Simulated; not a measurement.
# SCe, a composed functional: a self-consistent calculation at fixed positions

Program: an electronic-structure code (development build), plane waves with its own PAW datasets. The cell is a known structure type with other elements put in, then strained and with its atoms displaced. It was generated, and needn't be a real material.

## Input

Lengths are in Å, energies in eV and positions fractional. Keys for the starting density, mixing and convergence are left out.

```yaml
crystal:
  lattice:
    - [0.005997, 2.940917, 2.882886]
    - [2.965329, 0.031542, 2.857341]
    - [2.985864, 2.935907, 0.011006]
  atoms:
    - { symbol: S, position: [0.516911, 0.468767, 0.51655] }
    - { symbol: Ce, position: [0.961009, 0.034145, 0.006039] }
kpoints:
  mp_grid: { grid: [5, 5, 5], shift: [0.5, 0.0, 0.0] }
magnetization:
  spin_polarized: false
scf:
  occupations: { method: fermi_dirac }
  lower_state_search: "off"
hamiltonian:
  pseudopotentials: { kind: paw }
  xc: { exchange: pbe, correlation: lyp }
basis:
  ecutwfc: 420
```

## Result

- Free energy: -7476.8040 eV per cell, -3738.4020 eV per atom (its zero depends on the PAW datasets)
- Energy extrapolated to zero smearing: -7476.6928 eV per cell
- Valence electrons: 18
- k-points at the start of the run: 63
- Spin: not polarised

Electrons near each atom are the smooth valence density's integral over a sphere (radii in Å: S 1.32, Ce 1.40). The spheres may overlap, only waves up to 11 Å⁻¹ are summed, and the values aren't ionic charges.

| Atom | Electrons |
|---|---|
| S 1 | 5.48 |
| Ce 2 | 9.37 |

Long-wave Fourier components of the smooth valence density, as its integral over the cell times exp(-iG·r), in electrons:

| h k l | d, Å | Re | Im |
|---|---|---|---|
| 1 1 1 | 3.389 | 2.30 | 0.01 |
| 1 0 0 | 3.381 | 2.15 | 1.70 |
| 0 0 1 | 3.372 | 2.30 | 0.13 |
| 0 1 0 | 3.341 | 2.20 | -1.80 |
| 0 1 1 | 2.973 | 7.04 | -0.89 |
| 1 0 1 | 2.922 | 6.81 | 0.36 |
| 1 1 0 | 2.864 | 6.68 | 0.35 |
| 1 1 2 | 2.093 | 2.87 | -0.21 |
| 1 -1 0 | 2.075 | 2.56 | 0.50 |
| 1 0 -1 | 2.068 | 2.68 | 0.49 |
| 2 1 1 | 2.059 | 2.64 | 0.29 |
| 1 2 1 | 2.057 | 2.64 | -0.21 |
| 0 1 -1 | 2.033 | 2.48 | -0.02 |
| 0 1 2 | 1.788 | 0.42 | -0.21 |

This state isn't known to be the ground state.
